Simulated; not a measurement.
# Ho4O4I4, PBE: a self-consistent calculation at fixed positions

Program: an electronic-structure code (development build), plane waves with its own PAW datasets. The cell is a known structure type with other elements put in, at an estimated volume. It was generated, and needn't be a real material.

## Input

Lengths are in Å, energies in eV and positions fractional. Keys for the starting density, mixing and convergence are left out.

```yaml
crystal:
  lattice:
    - [3.8690441, 3.8690441, 0.0]
    - [3.8690441, -3.8690441, 0.0]
    - [0.0, 0.0, 8.86846482]
  atoms:
    - { symbol: Ho, position: [0.25, 0.0, 0.13358], spin: 4.0 }
    - { symbol: Ho, position: [0.75, 0.5, 0.13358], spin: 4.0 }
    - { symbol: Ho, position: [0.25, 0.5, 0.86642], spin: 4.0 }
    - { symbol: Ho, position: [0.75, 0.0, 0.86642], spin: 4.0 }
    - { symbol: O, position: [0.0, 0.25, 0.0], spin: 0.0 }
    - { symbol: O, position: [0.5, 0.75, 0.0], spin: 0.0 }
    - { symbol: O, position: [0.0, 0.75, 0.0], spin: 0.0 }
    - { symbol: O, position: [0.5, 0.25, 0.0], spin: 0.0 }
    - { symbol: I, position: [0.25, 0.0, 0.66586], spin: 0.0 }
    - { symbol: I, position: [0.75, 0.5, 0.66586], spin: 0.0 }
    - { symbol: I, position: [0.25, 0.5, 0.33414], spin: 0.0 }
    - { symbol: I, position: [0.75, 0.0, 0.33414], spin: 0.0 }
kpoints:
  mp_grid: { grid: [4, 4, 2], shift: [0.5, 0.5, 0.0] }
magnetization:
  spin_polarized: true
scf:
  occupations: { method: fermi_dirac, width: 0.0167 }
hamiltonian:
  pseudopotentials: { kind: paw }
  xc: pbe
basis:
  ecutwfc: 420
```

## Result

- Free energy: -77618.7047 eV per cell, -6468.2254 eV per atom (its zero depends on the PAW datasets)
- Energy extrapolated to zero smearing: -77618.7047 eV per cell
- Valence electrons: 176
- k-points at the start of the run: 16 (the crystal's symmetry wasn't imposed)
- Spin: collinear
- Total spin moment of the cell: about 16.0 μB

Electrons near each atom are the smooth valence density's integral over a sphere (radii in Å: Ho 1.40, O 0.95, I 1.40). The spheres may overlap, only waves up to 11 Å⁻¹ are summed, and the values aren't ionic charges. The spin moments are the program's own, from other spheres that don't overlap.

| Atom | Electrons | Spin moment, μB |
|---|---|---|
| Ho 1 | 18.91 | 3.83 |
| Ho 2 | 18.91 | 3.83 |
| Ho 3 | 18.91 | 3.83 |
| Ho 4 | 18.91 | 3.83 |
| O 5 | 5.73 | 0.07 |
| O 6 | 5.73 | 0.07 |
| O 7 | 5.73 | 0.07 |
| O 8 | 5.73 | 0.07 |
| I 9 | 15.17 | 0.03 |
| I 10 | 15.17 | 0.03 |
| I 11 | 15.17 | 0.03 |
| I 12 | 15.17 | 0.03 |

Long-wave Fourier components of the smooth valence density, as its integral over the cell times exp(-iG·r), in electrons:

| h k l | d, Å | Re | Im |
|---|---|---|---|
| 0 0 1 | 8.868 | 43.8 | 0.00 |
| 0 0 2 | 4.434 | -11.3 | 0.00 |
| 1 1 1 | 3.546 | -4.27 | 0.00 |
| 1 1 -1 | 3.546 | 4.28 | 0.00 |
| 1 -1 1 | 3.546 | -4.27 | 0.00 |
| 1 -1 -1 | 3.546 | 4.27 | 0.00 |
| 0 0 3 | 2.956 | 14.6 | 0.00 |
| 1 1 2 | 2.915 | -86.9 | 0.00 |
| 1 1 -2 | 2.915 | 86.9 | 0.00 |
| 1 -1 2 | 2.915 | -86.9 | 0.01 |
| 1 -1 -2 | 2.915 | 86.9 | -0.01 |
| 2 0 0 | 2.736 | -70.3 | 0.00 |
| 0 2 0 | 2.736 | 70.3 | 0.00 |
| 2 0 1 | 2.614 | 1.91 | 0.00 |

This state isn't known to be the ground state. An open f shell has many self-consistent states, and a run often ends in a higher one.
